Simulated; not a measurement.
# TaCuN2, BLYP: a self-consistent calculation at fixed positions

Program: an electronic-structure code (development build), plane waves with its own PAW datasets. The cell is strained, with displaced atoms. It was generated, and needn't be a real material.

## Input

Lengths are in Å, energies in eV and positions fractional. Keys for the starting density, mixing and convergence are left out.

```yaml
crystal:
  lattice:
    - [3.254194, 0.10345, 0.059145]
    - [-1.537507, 2.629121, -0.045345]
    - [0.049901, -1.820985, 5.867379]
  atoms:
    - { symbol: Ta, position: [0.51053, 0.000655, 0.504994] }
    - { symbol: Cu, position: [0.988598, 0.983904, 0.995788] }
    - { symbol: "N", position: [0.129348, 0.245632, 0.355692] }
    - { symbol: "N", position: [0.875519, 0.735643, 0.639127] }
kpoints:
  mp_grid: { grid: [6, 7, 3], shift: [0.0, 0.0, 0.5] }
magnetization:
  spin_polarized: false
scf:
  occupations: { method: cold, width: 0.0223 }
  lower_state_search: "off"
hamiltonian:
  pseudopotentials: { kind: paw }
  xc: blyp
basis:
  ecutwfc: 420
```

## Result

- Free energy: -17361.8165 eV per cell, -4340.4541 eV per atom (its zero depends on the PAW datasets)
- Energy extrapolated to zero smearing: -17361.8165 eV per cell
- Valence electrons: 42
- k-points at the start of the run: 64
- Spin: not polarised

Electrons near each atom are the smooth valence density's integral over a sphere (radii in Å: Ta 1.40, Cu 1.40, N 1.02). The spheres may overlap, only waves up to 11 Å⁻¹ are summed, and the values aren't ionic charges.

| Atom | Electrons |
|---|---|
| Ta 1 | 12.09 |
| Cu 2 | 18.33 |
| N 3 | 5.17 |
| N 4 | 5.25 |

Long-wave Fourier components of the smooth valence density, as its integral over the cell times exp(-iG·r), in electrons:

| h k l | d, Å | Re | Im |
|---|---|---|---|
| 0 0 1 | 5.854 | 1.26 | 0.68 |
| 0 0 2 | 2.927 | 19.3 | 0.31 |
| 1 0 0 | 2.835 | 12.8 | 1.35 |
| 1 0 -1 | 2.699 | 20.3 | 0.39 |
| 1 -1 0 | 2.653 | 12.5 | -0.39 |
| 0 1 -1 | 2.651 | 13.1 | 1.08 |
| 1 -1 1 | 2.608 | 19.7 | -0.58 |
| 0 1 0 | 2.551 | 18.4 | 1.33 |
| 1 0 1 | 2.425 | 12.2 | 0.80 |
| 0 1 -2 | 2.299 | 12.0 | 0.72 |
| 1 -1 -1 | 2.261 | 11.7 | -0.38 |
| 1 0 -2 | 2.190 | 3.72 | 0.45 |
| 1 -1 2 | 2.180 | 3.85 | 0.98 |
| 0 1 1 | 2.115 | 4.41 | 1.39 |

This state isn't known to be the ground state.
